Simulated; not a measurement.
# DyCl4, r2SCAN: a self-consistent calculation at fixed positions

Program: an electronic-structure code (development build), plane waves with its own PAW datasets. The system is an isolated atom, molecule or cluster in a periodic box.

## Input

Lengths are in Å, energies in eV and positions fractional. Keys for the starting density, mixing and convergence are left out.

```yaml
crystal:
  lattice:
    - [16.411297, 0.0, 0.0]
    - [0.0, 16.411297, 0.0]
    - [0.0, 0.0, 16.411297]
  atoms:
    - { symbol: Dy, position: [0.5, 0.5, 0.5], spin: 5 }
    - { symbol: Cl, position: [0.673462029, 0.5, 0.5] }
    - { symbol: Cl, position: [0.5, 0.673462029, 0.5] }
    - { symbol: Cl, position: [0.326537971, 0.5, 0.5] }
    - { symbol: Cl, position: [0.5, 0.326537971, 0.5] }
kpoints:
  mp_grid: { grid: [1, 1, 1], shift: [0.0, 0.0, 0.0] }
magnetization:
  spin_polarized: true
scf:
  occupations: { method: fermi_dirac }
hamiltonian:
  pseudopotentials: { kind: paw }
  xc: r2scan
basis:
  ecutwfc: 500
```

## Result

- Free energy: -14958.0170 eV per cell, -2991.6034 eV per atom (its zero depends on the PAW datasets)
- Energy extrapolated to zero smearing: -14957.9343 eV per cell
- Valence electrons: 48
- k-points at the start of the run: 1 (the crystal's symmetry wasn't imposed)
- Spin: collinear
- Total spin moment of the cell: about 6.0 μB

Electrons near each atom are the smooth valence density's integral over a sphere (radii in Å: Dy 1.40, Cl 1.28). The spheres may overlap, only waves up to 11 Å⁻¹ are summed, and the values aren't ionic charges. The spin moments are the program's own, from other spheres that don't overlap.

| Atom | Electrons | Spin moment, μB |
|---|---|---|
| Dy 1 | 17.41 | 4.79 |
| Cl 2 | 6.06 | 0.25 |
| Cl 3 | 6.06 | 0.25 |
| Cl 4 | 6.06 | 0.25 |
| Cl 5 | 6.06 | 0.25 |

Long-wave Fourier components of the smooth valence density, as its integral over the cell times exp(-iG·r), in electrons:

| h k l | d, Å | Re | Im |
|---|---|---|---|
| 0 0 1 | 16.411 | -47.0 | 0.00 |
| 0 1 0 | 16.411 | -39.3 | 0.00 |
| 1 0 0 | 16.411 | -39.3 | 0.00 |
| 0 1 1 | 11.604 | 38.5 | 0.00 |
| 0 1 -1 | 11.604 | 38.5 | 0.00 |
| 1 0 1 | 11.604 | 38.5 | 0.00 |
| 1 0 -1 | 11.604 | 38.5 | 0.00 |
| 1 1 0 | 11.604 | 31.1 | 0.00 |
| 1 -1 0 | 11.604 | 31.1 | 0.00 |
| 1 1 1 | 9.475 | -30.5 | 0.00 |
| 1 1 -1 | 9.475 | -30.5 | 0.00 |
| 1 -1 1 | 9.475 | -30.5 | 0.00 |
| 1 -1 -1 | 9.475 | -30.5 | 0.00 |
| 0 0 2 | 8.206 | 44.0 | 0.00 |

This state isn't known to be the ground state.
